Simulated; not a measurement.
# Se4Mn3, r2SCAN: a self-consistent calculation at fixed positions

Program: an electronic-structure code (development build), plane waves with its own PAW datasets. The cell is a known structure type with other elements put in, then strained and with its atoms displaced. It was generated, and needn't be a real material.

## Input

Lengths are in Å, energies in eV and positions fractional. Keys for the starting density, mixing and convergence are left out.

```yaml
crystal:
  lattice:
    - [0.019548, 3.648803, -0.003289]
    - [6.212606, 0.034271, 0.02146]
    - [-2.938026, 1.813484, -5.710102]
  atoms:
    - { symbol: Se, position: [0.372469, 0.962664, 0.249668] }
    - { symbol: Se, position: [0.616975, 0.037884, 0.768944] }
    - { symbol: Mn, position: [0.304185, 0.818271, 0.499318] }
    - { symbol: Mn, position: [0.736166, 0.256891, 0.483177] }
    - { symbol: Se, position: [0.802473, 0.50146, 0.277456] }
    - { symbol: Se, position: [0.092779, 0.519036, 0.69187] }
    - { symbol: Mn, position: [0.545294, 0.483671, 0.954456] }
kpoints:
  mp_grid: { grid: [5, 3, 3], shift: [0.5, 0.5, 0.5] }
magnetization:
  spin_polarized: false
scf:
  occupations: { method: cold, width: 0.0473 }
  lower_state_search: "off"
hamiltonian:
  pseudopotentials: { kind: paw }
  xc: r2scan
basis:
  ecutwfc: 500
```

## Result

- Free energy: -33623.5655 eV per cell, -4803.3665 eV per atom (its zero depends on the PAW datasets)
- Energy extrapolated to zero smearing: -33623.5660 eV per cell
- Valence electrons: 109
- k-points at the start of the run: 23
- Spin: not polarised

Electrons near each atom are the smooth valence density's integral over a sphere (radii in Å: Se 1.40, Mn 1.40). The spheres may overlap, only waves up to 11 Å⁻¹ are summed, and the values aren't ionic charges.

| Atom | Electrons |
|---|---|
| Se 1 | 15.23 |
| Se 2 | 15.11 |
| Mn 3 | 14.89 |
| Mn 4 | 14.71 |
| Se 5 | 15.19 |
| Se 6 | 15.27 |
| Mn 7 | 14.40 |

Long-wave Fourier components of the smooth valence density, as its integral over the cell times exp(-iG·r), in electrons:

| h k l | d, Å | Re | Im |
|---|---|---|---|
| 0 0 1 | 5.698 | -19.6 | 1.49 |
| 0 1 0 | 5.510 | -8.85 | -0.83 |
| 0 1 -1 | 5.398 | -12.6 | 1.79 |
| 1 0 1 | 3.477 | -9.84 | 5.90 |
| 1 0 0 | 3.473 | -18.9 | 7.98 |
| 0 1 1 | 3.276 | -3.67 | -3.49 |
| 0 1 -2 | 3.206 | -11.9 | -3.12 |
| 1 1 0 | 3.161 | 4.59 | -12.8 |
| 1 -1 1 | 3.131 | 8.22 | -3.22 |
| 0 2 -1 | 3.105 | 10.9 | -9.66 |
| 0 0 2 | 2.849 | -10.0 | 6.70 |
| 1 1 1 | 2.781 | -37.5 | 2.29 |
| 1 -1 0 | 2.757 | -40.5 | -11.7 |
| 0 2 0 | 2.755 | 31.8 | 7.79 |

This state isn't known to be the ground state.
